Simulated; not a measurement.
# Ge2ThRu2, a composed functional +U: a self-consistent calculation at fixed positions

Program: an electronic-structure code (development build), plane waves with its own PAW datasets. The cell is disordered. It was generated, and needn't be a real material.

## Input

Lengths are in Å, energies in eV and positions fractional. Keys for the starting density, mixing and convergence are left out.

```yaml
crystal:
  lattice:
    - [4.838368, 0.199027, 0.00043]
    - [-0.027669, 4.078769, -0.382339]
    - [0.368864, -0.029816, 4.82102]
  atoms:
    - { symbol: Ge, position: [0.853795, 0.829346, 0.584124] }
    - { symbol: Ge, position: [0.209042, 0.86959, 0.245054] }
    - { symbol: Th, position: [0.171872, 0.321965, 0.843528] }
    - { symbol: Ru, position: [0.640497, 0.318659, 0.410722] }
    - { symbol: Ru, position: [0.700854, 0.777371, 0.073311] }
kpoints:
  mp_grid: { grid: [4, 5, 4], shift: [0.0, 0.0, 0.5] }
magnetization:
  spin_polarized: false
scf:
  occupations: { method: methfessel_paxton, width: 0.0111 }
  lower_state_search: "off"
hamiltonian:
  pseudopotentials: { kind: paw }
  xc: { exchange: rpbe, correlation: pbe }
  hubbard:
    projectors: all-electron-ortho-atomic
    sites: [{ species: Ru, l: d, u_eff: 3.76 }]
basis:
  ecutwfc: 420
```

## Result

- Free energy: -33617.9480 eV per cell, -6723.5896 eV per atom (its zero depends on the PAW datasets)
- Energy extrapolated to zero smearing: -33617.9480 eV per cell
- Valence electrons: 72
- k-points at the start of the run: 40
- Spin: not polarised

Electrons near each atom are the smooth valence density's integral over a sphere (radii in Å: Ge 1.40, Th 1.40, Ru 1.40). The spheres may overlap, only waves up to 11 Å⁻¹ are summed, and the values aren't ionic charges.

| Atom | Electrons |
|---|---|
| Ge 1 | 13.55 |
| Ge 2 | 13.31 |
| Th 3 | 8.62 |
| Ru 4 | 15.29 |
| Ru 5 | 15.39 |

Eigenvalues of the Hubbard occupation matrices (for one spin):

- Ru 4 4d: 0.66 0.69 0.77 0.81 0.84
- Ru 5 4d: 0.65 0.69 0.76 0.81 0.87

Long-wave Fourier components of the smooth valence density, as the integral over the cell of the density times exp(-iG·r), in electrons:

| h k l | d, Å | Re | Im |
|---|---|---|---|
| 1 0 0 | 4.824 | 1.46 | 14.0 |
| 0 0 1 | 4.796 | -5.11 | -12.4 |
| 0 1 0 | 4.073 | 7.28 | 13.3 |
| 1 0 1 | 3.546 | -2.56 | -0.03 |
| 0 1 -1 | 3.275 | -5.52 | 12.2 |
| 1 0 -1 | 3.273 | 0.62 | -14.6 |
| 1 1 0 | 3.179 | 0.28 | 5.44 |
| 1 -1 0 | 3.049 | 11.2 | -10.9 |
| 0 1 1 | 2.958 | 5.31 | 2.89 |
| 1 -1 1 | 2.736 | -8.17 | 22.3 |
| 1 1 -1 | 2.684 | -5.33 | 2.64 |
| 1 1 1 | 2.617 | -20.2 | -22.6 |
| 1 -1 -1 | 2.437 | 12.5 | 2.43 |
| 2 0 0 | 2.412 | -18.4 | -9.69 |

This state isn't known to be the ground state.
